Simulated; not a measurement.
# Pt2Sn2, r2SCAN: a self-consistent calculation at fixed positions

Program: an electronic-structure code (development build), plane waves with its own PAW datasets. The cell is strained, with displaced atoms. It was generated, and needn't be a real material.

## Input

Lengths are in Å, energies in eV and positions fractional. Keys for the starting density, mixing and convergence are left out.

```yaml
crystal:
  lattice:
    - [4.103522, 0.07312, 0.039497]
    - [-1.988438, 3.465884, -0.013816]
    - [0.052393, 0.009086, 5.406876]
  atoms:
    - { symbol: Pt, position: [0.958286, 0.951619, 0.005544] }
    - { symbol: Pt, position: [0.969423, 0.976668, 0.514552] }
    - { symbol: Sn, position: [0.335051, 0.633425, 0.227856] }
    - { symbol: Sn, position: [0.682555, 0.368345, 0.721751] }
kpoints:
  mp_grid: { grid: [5, 5, 4], shift: [0.5, 0.0, 0.5] }
magnetization:
  spin_polarized: false
scf:
  occupations: { method: methfessel_paxton, width: 0.0103 }
  lower_state_search: "off"
hamiltonian:
  pseudopotentials: { kind: paw }
  xc: r2scan
basis:
  ecutwfc: 500
```

## Result

- Free energy: -37152.4410 eV per cell, -9288.1103 eV per atom (its zero depends on the PAW datasets)
- Energy extrapolated to zero smearing: -37152.4410 eV per cell
- Valence electrons: 64
- k-points at the start of the run: 50
- Spin: not polarised

Electrons near each atom are the smooth valence density's integral over a sphere (radii in Å: Pt 1.40, Sn 1.40). The spheres may overlap, only waves up to 11 Å⁻¹ are summed, and the values aren't ionic charges.

| Atom | Electrons |
|---|---|
| Pt 1 | 17.30 |
| Pt 2 | 17.34 |
| Sn 3 | 12.40 |
| Sn 4 | 12.53 |

Long-wave Fourier components of the smooth valence density, as its integral over the cell times exp(-iG·r), in electrons:

| h k l | d, Å | Re | Im |
|---|---|---|---|
| 0 0 1 | 5.406 | -0.38 | 0.80 |
| 1 0 0 | 3.595 | 15.9 | 6.18 |
| 0 1 0 | 3.501 | 11.7 | 5.61 |
| 1 -1 0 | 3.485 | 18.3 | 0.36 |
| 1 0 1 | 3.019 | -14.5 | -0.11 |
| 1 0 -1 | 2.969 | 14.0 | -2.92 |
| 1 -1 1 | 2.949 | 15.0 | 1.31 |
| 0 1 1 | 2.942 | 11.5 | 4.11 |
| 0 1 -1 | 2.935 | -11.7 | 2.92 |
| 1 -1 -1 | 2.909 | -14.3 | 1.51 |
| 0 0 2 | 2.703 | 5.44 | -7.15 |
| 1 0 2 | 2.180 | 20.2 | 2.99 |
| 1 -1 2 | 2.151 | 17.7 | -0.87 |
| 0 1 2 | 2.143 | 21.1 | 3.65 |

This state isn't known to be the ground state.
